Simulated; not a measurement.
# Cu2Ba2O2Pd, LDA: a self-consistent calculation at fixed positions

Program: an electronic-structure code (development build), plane waves with its own PAW datasets. The cell is a known structure type with other elements put in, at an estimated volume. It was generated, and needn't be a real material.

## Input

Lengths are in Å, energies in eV and positions fractional. Keys for the starting density, mixing and convergence are left out.

```yaml
crystal:
  lattice:
    - [0.0, 4.235582, 0.0]
    - [4.235582, 0.0, 0.0]
    - [2.117791, 2.117791, -7.185439]
  atoms:
    - { symbol: Cu, position: [0.75, 0.25, 0.5], spin: 1, spin_axis: [-0.14573, 0.3302, 0.93259] }
    - { symbol: Cu, position: [0.25, 0.75, 0.5], spin: 1, spin_axis: [0.89896, -0.08841, 0.42902] }
    - { symbol: Ba, position: [0.3652, 0.3652, 0.2696] }
    - { symbol: Ba, position: [0.6348, 0.6348, 0.7304] }
    - { symbol: O, position: [0.5, 0.0, 0.0] }
    - { symbol: O, position: [0.0, 0.5, 0.0] }
    - { symbol: Pd, position: [0.0, 0.0, 0.0], spin: 1, spin_axis: [0.05234, -0.65492, 0.75389] }
kpoints:
  mp_grid: { grid: [5, 5, 3], shift: [0.0, 0.0, 0.5] }
magnetization:
  noncollinear: true
  spin_orbit: false
scf:
  occupations: { method: fermi_dirac, width: 0.0995 }
hamiltonian:
  pseudopotentials: { kind: paw }
  xc: lda
basis:
  ecutwfc: 420
```

## Result

- Free energy: -32622.7315 eV per cell, -4660.3902 eV per atom (its zero depends on the PAW datasets)
- Energy extrapolated to zero smearing: -32622.6751 eV per cell
- Valence electrons: 88
- k-points at the start of the run: 40
- Spin: spinor wavefunctions, with every site's spin moment under 0.01 μB

Electrons near each atom are the smooth valence density's integral over a sphere (radii in Å: Cu 1.40, Ba 1.40, O 0.95, Pd 1.40). The spheres may overlap, only waves up to 11 Å⁻¹ are summed, and the values aren't ionic charges.

| Atom | Electrons |
|---|---|
| Cu 1 | 18.64 |
| Cu 2 | 18.64 |
| Ba 3 | 7.58 |
| Ba 4 | 7.58 |
| O 5 | 5.52 |
| O 6 | 5.52 |
| Pd 7 | 17.33 |

Long-wave Fourier components of the smooth valence density, as its integral over the cell times exp(-iG·r), in electrons:

| h k l | d, Å | Re | Im |
|---|---|---|---|
| 0 0 1 | 7.185 | -9.97 | 0.00 |
| 0 1 0 | 4.063 | 6.83 | 0.00 |
| 0 1 1 | 4.063 | 6.83 | 0.00 |
| 1 0 0 | 4.063 | 6.83 | 0.00 |
| 1 0 1 | 4.063 | 6.83 | 0.00 |
| 0 0 2 | 3.593 | 45.4 | 0.00 |
| 0 1 2 | 3.173 | 18.2 | 0.00 |
| 0 1 -1 | 3.173 | 18.2 | 0.00 |
| 1 0 2 | 3.173 | 18.2 | 0.00 |
| 1 0 -1 | 3.173 | 18.2 | 0.00 |
| 1 1 1 | 2.995 | -19.6 | 0.00 |
| 1 -1 0 | 2.995 | -19.6 | 0.00 |
| 1 1 0 | 2.764 | 29.7 | 0.00 |
| 1 1 2 | 2.764 | 29.7 | 0.00 |

This state isn't known to be the ground state.
